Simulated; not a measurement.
# Ga2O6La2, r2SCAN: a self-consistent calculation at fixed positions

Program: an electronic-structure code (development build), plane waves with its own PAW datasets. The cell is strained, with displaced atoms. It was generated, and needn't be a real material.

## Input

Lengths are in Å, energies in eV and positions fractional. Keys for the starting density, mixing and convergence are left out.

```yaml
crystal:
  lattice:
    - [2.764086, 1.616924, 4.500824]
    - [-2.827216, 1.619614, 4.538938]
    - [-0.029236, -3.202288, 4.507645]
  atoms:
    - { symbol: Ga, position: [0.010936, 0.993627, 0.996382] }
    - { symbol: Ga, position: [0.482621, 0.487833, 0.531649] }
    - { symbol: O, position: [0.807082, 0.70065, 0.240434] }
    - { symbol: O, position: [0.24136, 0.787863, 0.71905] }
    - { symbol: O, position: [0.698849, 0.276679, 0.78767] }
    - { symbol: O, position: [0.196185, 0.302873, 0.742457] }
    - { symbol: O, position: [0.755204, 0.185116, 0.324536] }
    - { symbol: O, position: [0.288123, 0.75498, 0.210092] }
    - { symbol: La, position: [0.264455, 0.252267, 0.249029] }
    - { symbol: La, position: [0.743864, 0.757159, 0.768909] }
kpoints:
  mp_grid: { grid: [4, 4, 4], shift: [0.0, 0.0, 0.0] }
magnetization:
  spin_polarized: false
scf:
  occupations: { method: fermi_dirac }
  lower_state_search: "off"
hamiltonian:
  pseudopotentials: { kind: paw }
  xc: r2scan
basis:
  ecutwfc: 500
```

## Result

- Free energy: -23534.8539 eV per cell, -2353.4854 eV per atom (its zero depends on the PAW datasets)
- Energy extrapolated to zero smearing: -23534.8539 eV per cell
- Valence electrons: 84
- k-points at the start of the run: 36
- Spin: not polarised

Electrons near each atom are the smooth valence density's integral over a sphere (radii in Å: Ga 1.40, O 0.95, La 1.40). The spheres may overlap, only waves up to 11 Å⁻¹ are summed, and the values aren't ionic charges.

| Atom | Electrons |
|---|---|
| Ga 1 | 12.94 |
| Ga 2 | 13.09 |
| O 3 | 5.73 |
| O 4 | 5.78 |
| O 5 | 5.78 |
| O 6 | 5.79 |
| O 7 | 5.73 |
| O 8 | 5.76 |
| La 9 | 8.07 |
| La 10 | 8.11 |

Long-wave Fourier components of the smooth valence density, as the integral over the cell of the density times exp(-iG·r), in electrons:

| h k l | d, Å | Re | Im |
|---|---|---|---|
| 0 1 0 | 4.577 | -0.51 | 0.06 |
| 1 0 0 | 4.540 | 0.36 | -1.97 |
| 0 0 1 | 4.534 | 0.22 | 2.76 |
| 1 1 1 | 4.515 | -0.17 | 0.10 |
| 0 1 1 | 3.952 | 18.0 | 0.46 |
| 1 1 0 | 3.937 | 18.3 | 2.82 |
| 1 0 1 | 3.911 | 17.7 | -1.72 |
| 1 -1 0 | 2.796 | 14.9 | -1.19 |
| 1 2 1 | 2.793 | 16.1 | -2.00 |
| 0 1 -1 | 2.787 | 13.9 | 5.69 |
| 1 0 -1 | 2.785 | 14.9 | 1.60 |
| 1 1 2 | 2.764 | 16.2 | -0.28 |
| 2 1 1 | 2.762 | 16.1 | -1.12 |
| 0 2 1 | 2.392 | -10.3 | 1.51 |

This state isn't known to be the ground state.
